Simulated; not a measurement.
# Cd2Se8Lu4, PBE: a self-consistent calculation at fixed positions

Program: an electronic-structure code (development build), plane waves with its own PAW datasets. The cell is a known structure type with other elements put in, then strained and with its atoms displaced. It was generated, and needn't be a real material.

## Input

Lengths are in Å, energies in eV and positions fractional. Keys for the starting density, mixing and convergence are left out.

```yaml
crystal:
  lattice:
    - [-0.084193, 5.709988, 5.832588]
    - [5.739364, -0.154895, 5.90329]
    - [5.582719, 5.624045, 0.00175]
  atoms:
    - { symbol: Cd, position: [0.008197, 0.992793, 0.99297] }
    - { symbol: Cd, position: [0.237178, 0.244317, 0.273106] }
    - { symbol: Se, position: [0.379031, 0.385153, 0.379152] }
    - { symbol: Se, position: [0.386102, 0.87757, 0.890064] }
    - { symbol: Se, position: [0.386636, 0.368964, 0.862269] }
    - { symbol: Se, position: [0.875576, 0.401095, 0.867568] }
    - { symbol: Se, position: [0.860469, 0.392998, 0.381061] }
    - { symbol: Se, position: [0.896718, 0.858824, 0.851602] }
    - { symbol: Se, position: [0.380817, 0.873198, 0.372703] }
    - { symbol: Se, position: [0.868431, 0.900009, 0.347266] }
    - { symbol: Lu, position: [0.633948, 0.621088, 0.612621] }
    - { symbol: Lu, position: [0.125128, 0.609738, 0.612206] }
    - { symbol: Lu, position: [0.628023, 0.614733, 0.12782] }
    - { symbol: Lu, position: [0.62091, 0.131764, 0.612631] }
kpoints:
  mp_grid: { grid: [3, 3, 3], shift: [0.0, 0.0, 0.0] }
magnetization:
  spin_polarized: false
scf:
  occupations: { method: fermi_dirac }
  lower_state_search: "off"
hamiltonian:
  pseudopotentials: { kind: paw }
  xc: pbe
basis:
  ecutwfc: 420
```

## Result

- Free energy: -119210.2142 eV per cell, -8515.0153 eV per atom (its zero depends on the PAW datasets)
- Energy extrapolated to zero smearing: -119210.2114 eV per cell
- Valence electrons: 268
- k-points at the start of the run: 14
- Spin: not polarised

Electrons near each atom are the smooth valence density's integral over a sphere (radii in Å: Cd 1.40, Se 1.40, Lu 1.40). The spheres may overlap, only waves up to 11 Å⁻¹ are summed, and the values aren't ionic charges.

| Atom | Electrons |
|---|---|
| Cd 1 | 18.91 |
| Cd 2 | 18.79 |
| Se 3 | 15.25 |
| Se 4 | 15.13 |
| Se 5 | 15.09 |
| Se 6 | 15.16 |
| Se 7 | 15.21 |
| Se 8 | 15.12 |
| Se 9 | 15.11 |
| Se 10 | 15.20 |
| Lu 11 | 22.78 |
| Lu 12 | 22.82 |
| Lu 13 | 22.82 |
| Lu 14 | 22.76 |

Long-wave Fourier components of the smooth valence density, as its integral over the cell times exp(-iG·r), in electrons:

| h k l | d, Å | Re | Im |
|---|---|---|---|
| 0 1 0 | 6.811 | -19.2 | 13.7 |
| 1 0 0 | 6.703 | -13.8 | 15.7 |
| 1 1 1 | 6.568 | -14.5 | -20.6 |
| 0 0 1 | 6.565 | -20.8 | 11.2 |
| 1 1 0 | 5.866 | -1.65 | -2.09 |
| 1 0 1 | 5.740 | 3.72 | 1.56 |
| 0 1 1 | 5.699 | 6.45 | 3.29 |
| 1 -1 0 | 4.132 | 31.2 | -8.37 |
| 0 1 -1 | 4.127 | 32.4 | 9.41 |
| 1 2 1 | 4.113 | 31.2 | 5.06 |
| 2 1 1 | 4.080 | 31.9 | 2.86 |
| 1 0 -1 | 4.063 | 30.6 | -3.21 |
| 1 1 2 | 3.962 | 30.5 | -7.99 |
| 1 2 0 | 3.559 | 45.3 | 42.5 |

This state isn't known to be the ground state.
